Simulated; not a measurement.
# Os4Se8, r2SCAN: a self-consistent calculation at fixed positions

Program: an electronic-structure code (development build), plane waves with its own PAW datasets. The cell is a known structure type with other elements put in, then strained and with its atoms displaced. It was generated, and needn't be a real material.

## Input

Lengths are in Å, energies in eV and positions fractional. Keys for the starting density, mixing and convergence are left out.

```yaml
crystal:
  lattice:
    - [5.847453, 0.026715, -0.029789]
    - [0.026715, 6.103621, -0.028043]
    - [-0.029789, -0.028043, 5.861149]
  atoms:
    - { symbol: Os, position: [0.013327, 0.978803, 0.004175] }
    - { symbol: Os, position: [0.530506, 0.999926, 0.479603] }
    - { symbol: Os, position: [0.488514, 0.518324, 0.044607] }
    - { symbol: Os, position: [0.984551, 0.501695, 0.507007] }
    - { symbol: Se, position: [0.388623, 0.399619, 0.404852] }
    - { symbol: Se, position: [0.119239, 0.580895, 0.852055] }
    - { symbol: Se, position: [0.916317, 0.105281, 0.616565] }
    - { symbol: Se, position: [0.610427, 0.884807, 0.127959] }
    - { symbol: Se, position: [0.59725, 0.612855, 0.62386] }
    - { symbol: Se, position: [0.876266, 0.371788, 0.106241] }
    - { symbol: Se, position: [0.117015, 0.928229, 0.394677] }
    - { symbol: Se, position: [0.385598, 0.122997, 0.862427] }
kpoints:
  mp_grid: { grid: [3, 3, 3], shift: [0.0, 0.0, 0.5] }
magnetization:
  spin_polarized: false
scf:
  occupations: { method: fermi_dirac }
  lower_state_search: "off"
hamiltonian:
  pseudopotentials: { kind: paw }
  xc: r2scan
basis:
  ecutwfc: 500
```

## Result

- Free energy: -89413.4966 eV per cell, -7451.1247 eV per atom (its zero depends on the PAW datasets)
- Energy extrapolated to zero smearing: -89413.4869 eV per cell
- Valence electrons: 192
- k-points at the start of the run: 14
- Spin: not polarised

Electrons near each atom are the smooth valence density's integral over a sphere (radii in Å: Os 1.40, Se 1.40). The spheres may overlap, only waves up to 11 Å⁻¹ are summed, and the values aren't ionic charges.

| Atom | Electrons |
|---|---|
| Os 1 | 15.03 |
| Os 2 | 15.26 |
| Os 3 | 15.17 |
| Os 4 | 15.17 |
| Se 5 | 15.59 |
| Se 6 | 15.59 |
| Se 7 | 15.72 |
| Se 8 | 15.60 |
| Se 9 | 15.46 |
| Se 10 | 15.28 |
| Se 11 | 15.68 |
| Se 12 | 15.27 |

Long-wave Fourier components of the smooth valence density, as the integral over the cell of the density times exp(-iG·r), in electrons:

| h k l | d, Å | Re | Im |
|---|---|---|---|
| 0 1 0 | 6.103 | 0.30 | -1.91 |
| 0 0 1 | 5.861 | -5.19 | 0.55 |
| 1 0 0 | 5.847 | -0.57 | -1.55 |
| 0 1 -1 | 4.247 | -2.88 | 4.88 |
| 1 1 0 | 4.241 | 2.01 | -4.32 |
| 0 1 1 | 4.208 | -0.44 | -2.78 |
| 1 -1 0 | 4.204 | 6.64 | 6.07 |
| 1 0 -1 | 4.160 | -5.73 | -5.90 |
| 1 0 1 | 4.119 | 5.19 | 6.70 |
| 1 1 -1 | 3.458 | 4.43 | 3.61 |
| 1 -1 -1 | 3.417 | -4.07 | 1.80 |
| 1 -1 1 | 3.414 | -0.58 | -1.60 |
| 1 1 1 | 3.413 | -2.39 | -5.35 |
| 0 2 0 | 3.052 | 58.0 | -0.70 |

This state isn't known to be the ground state.
